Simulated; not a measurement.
# BaMg2B2, revPBE: a self-consistent calculation at fixed positions

Program: an electronic-structure code (development build), plane waves with its own PAW datasets. The cell is a known structure type with other elements put in, then strained and with its atoms displaced. It was generated, and needn't be a real material.

## Input

Lengths are in Å, energies in eV and positions fractional. Keys for the starting density, mixing and convergence are left out.

```yaml
crystal:
  lattice:
    - [-0.120052, 4.436858, -0.083572]
    - [4.370695, -0.120052, -0.081822]
    - [2.222891, 2.25806, -5.255708]
  atoms:
    - { symbol: Ba, position: [0.996756, 0.041006, 0.991747] }
    - { symbol: Mg, position: [0.736484, 0.255971, 0.487246] }
    - { symbol: Mg, position: [0.253448, 0.749882, 0.505107] }
    - { symbol: B, position: [0.393272, 0.384119, 0.234275] }
    - { symbol: B, position: [0.604774, 0.602143, 0.789153] }
kpoints:
  mp_grid: { grid: [5, 5, 4], shift: [0.5, 0.5, 0.0] }
magnetization:
  spin_polarized: false
scf:
  occupations: { method: fermi_dirac, width: 0.0236 }
  lower_state_search: "off"
hamiltonian:
  pseudopotentials: { kind: paw }
  xc: revpbe
basis:
  ecutwfc: 420
```

## Result

- Free energy: -10118.9383 eV per cell, -2023.7877 eV per atom (its zero depends on the PAW datasets)
- Energy extrapolated to zero smearing: -10118.9364 eV per cell
- Valence electrons: 36
- k-points at the start of the run: 51
- Spin: not polarised

Electrons near each atom are the smooth valence density's integral over a sphere (radii in Å: Ba 1.40, Mg 1.40, B 1.15). The spheres may overlap, only waves up to 11 Å⁻¹ are summed, and the values aren't ionic charges.

| Atom | Electrons |
|---|---|
| Ba 1 | 7.43 |
| Mg 2 | 9.00 |
| Mg 3 | 9.00 |
| B 4 | 2.33 |
| B 5 | 2.30 |

Long-wave Fourier components of the smooth valence density, as its integral over the cell times exp(-iG·r), in electrons:

| h k l | d, Å | Re | Im |
|---|---|---|---|
| 0 0 1 | 5.167 | -9.69 | -0.13 |
| 1 0 1 | 4.131 | 4.11 | 0.72 |
| 0 1 1 | 4.077 | 1.56 | -0.99 |
| 1 0 0 | 4.014 | 1.22 | 0.05 |
| 0 1 0 | 3.965 | 1.63 | -1.46 |
| 1 -1 0 | 3.199 | -7.90 | 0.18 |
| 1 1 1 | 3.026 | -8.09 | -1.21 |
| 1 0 2 | 2.773 | 1.98 | 0.00 |
| 0 1 2 | 2.757 | 5.40 | -0.52 |
| 1 -1 -1 | 2.720 | 16.6 | 1.00 |
| 1 -1 1 | 2.720 | 16.3 | 1.85 |
| 1 1 2 | 2.675 | 16.1 | 0.43 |
| 1 0 -1 | 2.668 | 3.75 | -0.02 |
| 0 1 -1 | 2.654 | 4.66 | -0.71 |

This state isn't known to be the ground state.
